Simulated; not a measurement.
# FeN2C2Se2, r2SCAN: a self-consistent calculation at fixed positions

Program: an electronic-structure code (development build), plane waves with its own PAW datasets. The cell is a known structure type with other elements put in, at an estimated volume. It was generated, and needn't be a real material.

## Input

Lengths are in Å, energies in eV and positions fractional. Keys for the starting density, mixing and convergence are left out.

```yaml
crystal:
  lattice:
    - [0.0, 4.045858, 0.0]
    - [5.646632, -2.022929, 0.0]
    - [1.714936, 0.0, -6.248196]
  atoms:
    - { symbol: Fe, position: [0.0, 0.0, 0.0] }
    - { symbol: "N", position: [0.8555, 0.711, 0.8277] }
    - { symbol: "N", position: [0.1445, 0.289, 0.1723] }
    - { symbol: C, position: [0.7535, 0.507, 0.7722] }
    - { symbol: C, position: [0.2465, 0.493, 0.2278] }
    - { symbol: Se, position: [0.6257, 0.2514, 0.7279] }
    - { symbol: Se, position: [0.3743, 0.7486, 0.2721] }
kpoints:
  mp_grid: { grid: [5, 4, 3], shift: [0.5, 0.0, 0.0] }
magnetization:
  spin_polarized: false
scf:
  occupations: { method: fermi_dirac, width: 0.0308 }
  lower_state_search: "off"
hamiltonian:
  pseudopotentials: { kind: paw }
  xc: r2scan
basis:
  ecutwfc: 500
```

## Result

- Free energy: -16707.5665 eV per cell, -2386.7952 eV per atom (its zero depends on the PAW datasets)
- Energy extrapolated to zero smearing: -16707.5665 eV per cell
- Valence electrons: 66
- k-points at the start of the run: 31
- Spin: not polarised

Electrons near each atom are the smooth valence density's integral over a sphere (radii in Å: Fe 1.40, N 1.02, C 1.06, Se 1.40). The spheres may overlap, only waves up to 11 Å⁻¹ are summed, and the values aren't ionic charges.

| Atom | Electrons |
|---|---|
| Fe 1 | 15.02 |
| N 2 | 5.01 |
| N 3 | 5.01 |
| C 4 | 4.79 |
| C 5 | 4.79 |
| Se 6 | 15.74 |
| Se 7 | 15.74 |

Long-wave Fourier components of the smooth valence density, as its integral over the cell times exp(-iG·r), in electrons:

| h k l | d, Å | Re | Im |
|---|---|---|---|
| 0 0 1 | 6.248 | 15.8 | 0.00 |
| 0 1 0 | 5.445 | 5.15 | 0.00 |
| 0 1 1 | 4.779 | 30.7 | 0.00 |
| 1 0 0 | 3.793 | 0.30 | 0.00 |
| 1 -1 0 | 3.793 | 0.29 | 0.00 |
| 0 1 -1 | 3.654 | -6.31 | 0.00 |
| 1 0 1 | 3.383 | -9.96 | 0.00 |
| 1 -1 -1 | 3.383 | -9.96 | 0.00 |
| 0 0 2 | 3.124 | -18.0 | 0.00 |
| 1 0 -1 | 3.117 | 40.7 | 0.00 |
| 1 -1 1 | 3.117 | 40.7 | 0.00 |
| 0 1 2 | 3.085 | 5.47 | 0.00 |
| 0 2 1 | 2.780 | 14.3 | 0.00 |
| 0 2 0 | 2.723 | -11.2 | 0.00 |

This state isn't known to be the ground state.
